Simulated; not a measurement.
# S4Tl2Co4, r2SCAN +U: a self-consistent calculation at fixed positions

Program: an electronic-structure code (development build), plane waves with its own PAW datasets. The cell matches entry 1524706 of the Crystallography Open Database, at 1.009 times its volume per atom.

## Input

Lengths are in Å, energies in eV and positions fractional. Keys for the starting density, mixing and convergence are left out.

```yaml
crystal:
  lattice:
    - [0.0, 0.0, 12.99557108]
    - [3.75242601, 0.0, 0.0]
    - [0.0, 3.75242601, 0.0]
  atoms:
    - { symbol: S, position: [0.3474, 0.0, 0.0] }
    - { symbol: S, position: [0.8474, 0.5, 0.5] }
    - { symbol: S, position: [0.1526, 0.5, 0.5] }
    - { symbol: S, position: [0.6526, 0.0, 0.0] }
    - { symbol: Tl, position: [0.0, 0.0, 0.0] }
    - { symbol: Tl, position: [0.5, 0.5, 0.5] }
    - { symbol: Co, position: [0.25, 0.0, 0.5], spin: 3.0 }
    - { symbol: Co, position: [0.75, 0.5, 0.0], spin: -3.0 }
    - { symbol: Co, position: [0.25, 0.5, 0.0], spin: 3.0 }
    - { symbol: Co, position: [0.75, 0.0, 0.5], spin: -3.0 }
kpoints:
  mp_grid: { grid: [2, 5, 5], shift: [0.5, 0.0, 0.0] }
magnetization:
  spin_polarized: true
scf:
  occupations: { method: fermi_dirac }
hamiltonian:
  pseudopotentials: { kind: paw }
  xc: r2scan
  hubbard:
    projectors: atomic
    sites: [{ species: Co, l: d, u: 7.19, j: 0.95 }]
basis:
  ecutwfc: 500
```

## Result

- Free energy: -47063.0014 eV per cell, -4706.3001 eV per atom (its zero depends on the PAW datasets)
- Energy extrapolated to zero smearing: -47062.9547 eV per cell
- Valence electrons: 118
- k-points at the start of the run: 6
- Spin: collinear
- Total spin moment of the cell: about 0.0 μB

Electrons near each atom are the smooth valence density's integral over a sphere (radii in Å: S 1.32, Tl 1.40, Co 1.39). The spheres may overlap, only waves up to 11 Å⁻¹ are summed, and the values aren't ionic charges. The spin moments are the program's own, from other spheres that don't overlap.

| Atom | Electrons | Spin moment, μB |
|---|---|---|
| S 1 | 5.59 | 0.01 |
| S 2 | 5.59 | -0.01 |
| S 3 | 5.59 | 0.01 |
| S 4 | 5.59 | -0.01 |
| Tl 5 | 11.21 | 0.00 |
| Tl 6 | 11.21 | 0.00 |
| Co 7 | 16.99 | 1.83 |
| Co 8 | 16.99 | -1.83 |
| Co 9 | 16.99 | 1.83 |
| Co 10 | 16.99 | -1.83 |

Long-wave Fourier components of the smooth valence density, as its integral over the cell times exp(-iG·r), in electrons:

| h k l | d, Å | Re | Im |
|---|---|---|---|
| 2 0 0 | 6.498 | -47.7 | 0.00 |
| 1 0 1 | 3.605 | 8.44 | 0.00 |
| 1 0 -1 | 3.605 | 8.44 | 0.00 |
| 1 1 0 | 3.605 | 8.44 | 0.00 |
| 1 -1 0 | 3.605 | 8.44 | 0.00 |
| 4 0 0 | 3.249 | 58.1 | 0.00 |
| 3 0 1 | 2.836 | 22.2 | 0.00 |
| 3 0 -1 | 2.836 | 22.2 | 0.00 |
| 3 1 0 | 2.836 | 22.2 | 0.00 |
| 3 -1 0 | 2.836 | 22.2 | 0.00 |
| 0 1 1 | 2.653 | -26.8 | 0.00 |
| 0 1 -1 | 2.653 | -26.8 | 0.00 |
| 2 1 1 | 2.457 | 53.6 | 0.00 |
| 2 1 -1 | 2.457 | 53.6 | 0.00 |

This state isn't known to be the ground state.
